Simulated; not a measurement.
# N, a composed functional: a self-consistent calculation at fixed positions

Program: an electronic-structure code (development build), plane waves with its own PAW datasets. The cell is a known structure type with other elements put in, at an estimated volume. It was generated, and needn't be a real material.

## Input

Lengths are in Å, energies in eV and positions fractional. Keys for the starting density, mixing and convergence are left out.

```yaml
crystal:
  lattice:
    - [-1.207616, 1.207616, 1.207616]
    - [1.207616, -1.207616, 1.207616]
    - [1.207616, 1.207616, -1.207616]
  atoms:
    - { symbol: "N", position: [0.0, 0.0, 0.0] }
kpoints:
  mp_grid: { grid: [6, 6, 6], shift: [0, 0, 0] }
magnetization:
  spin_polarized: false
scf:
  occupations: { method: gaussian, width: 0.1577 }
hamiltonian:
  pseudopotentials: { kind: paw }
  xc:
    exchange: hjs_pbesol
    correlation: pbesol
    exx: { coeff: 0.16, omega: 0.251 }
basis:
  ecutwfc: 420
```

## Result

The hybrid ran on the mesh above. Its free energy and density were then corrected to a 10×10×10 mesh, by adding the change that a PBEsol run showed between the two meshes.

- Free energy: -374.8133 eV per cell, -374.8133 eV per atom (its zero depends on the PAW datasets)
- Valence electrons: 5
- k-points at the start of the run: 16
- Spin: not polarised

Electrons near each atom are the smooth valence density's integral over a sphere (radii in Å: N 1.02). The spheres may overlap, only waves up to 11 Å⁻¹ are summed, and the values aren't ionic charges.

| Atom | Electrons |
|---|---|
| N 1 | 4.31 |

Long-wave Fourier components of the smooth valence density, as its integral over the cell times exp(-iG·r), in electrons:

| h k l | d, Å | Re | Im |
|---|---|---|---|
| 0 0 1 | 1.708 | 1.37 | 0.00 |
| 0 1 0 | 1.708 | 1.37 | 0.00 |
| 0 1 -1 | 1.708 | 1.37 | 0.00 |
| 1 0 0 | 1.708 | 1.37 | 0.00 |
| 1 0 -1 | 1.708 | 1.37 | 0.00 |
| 1 -1 0 | 1.708 | 1.37 | 0.00 |
| 1 1 -1 | 1.208 | 0.45 | 0.00 |
| 1 -1 1 | 1.208 | 0.45 | 0.00 |
| 1 -1 -1 | 1.208 | 0.45 | 0.00 |
| 0 1 1 | 0.986 | 0.17 | 0.00 |
| 0 1 -2 | 0.986 | 0.17 | 0.00 |
| 0 2 -1 | 0.986 | 0.17 | 0.00 |
| 1 0 1 | 0.986 | 0.17 | 0.00 |
| 1 0 -2 | 0.986 | 0.17 | 0.00 |

This state isn't known to be the ground state.
